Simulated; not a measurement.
# S2NiY, BLYP: a self-consistent calculation at fixed positions

Program: an electronic-structure code (development build), plane waves with its own PAW datasets. The cell is a known structure type with other elements put in, at an estimated volume. It was generated, and needn't be a real material.

## Input

Lengths are in Å, energies in eV and positions fractional. Keys for the starting density, mixing and convergence are left out.

```yaml
crystal:
  lattice:
    - [1.916241, 3.319024, 0.0]
    - [-1.916241, 3.319024, 0.0]
    - [0.0, 0.0, 6.260005]
  atoms:
    - { symbol: S, position: [0.3333, 0.3334, 0.776] }
    - { symbol: S, position: [0.6667, 0.6666, 0.2542] }
    - { symbol: Ni, position: [0.3333, 0.3334, 0.4126] }
    - { symbol: "Y", position: [0.0, 0.0, 0.0] }
kpoints:
  mp_grid: { grid: [5, 5, 3], shift: [0.0, 0.0, 0.5] }
magnetization:
  spin_polarized: false
scf:
  occupations: { method: fermi_dirac }
  lower_state_search: "off"
hamiltonian:
  pseudopotentials: { kind: paw }
  xc: blyp
basis:
  ecutwfc: 420
```

## Result

- Free energy: -11527.8855 eV per cell, -2881.9714 eV per atom (its zero depends on the PAW datasets)
- Energy extrapolated to zero smearing: -11527.8157 eV per cell
- Valence electrons: 41
- k-points at the start of the run: 24
- Spin: not polarised

Electrons near each atom are the smooth valence density's integral over a sphere (radii in Å: S 1.32, Ni 1.38, Y 1.40). The spheres may overlap, only waves up to 11 Å⁻¹ are summed, and the values aren't ionic charges.

| Atom | Electrons |
|---|---|
| S 1 | 5.55 |
| S 2 | 5.51 |
| Ni 3 | 17.48 |
| Y 4 | 8.99 |

Long-wave Fourier components of the smooth valence density, as its integral over the cell times exp(-iG·r), in electrons:

| h k l | d, Å | Re | Im |
|---|---|---|---|
| 0 0 1 | 6.260 | -4.69 | -8.71 |
| 0 1 0 | 3.319 | -4.41 | -12.3 |
| 1 1 0 | 3.319 | -4.40 | 12.3 |
| 1 0 0 | 3.319 | -4.40 | -12.3 |
| 0 0 2 | 3.130 | 6.26 | 13.4 |
| 0 1 1 | 2.932 | 8.98 | 13.0 |
| 0 1 -1 | 2.932 | 12.3 | 5.98 |
| 1 0 1 | 2.932 | 8.98 | 13.0 |
| 1 0 -1 | 2.932 | 12.3 | 5.99 |
| 1 1 1 | 2.932 | 12.3 | -5.99 |
| 1 1 -1 | 2.932 | 8.98 | -13.0 |
| 0 1 2 | 2.277 | 11.8 | -10.1 |
| 0 1 -2 | 2.277 | -7.06 | 0.82 |
| 1 0 2 | 2.277 | 11.8 | -10.1 |

This state isn't known to be the ground state.
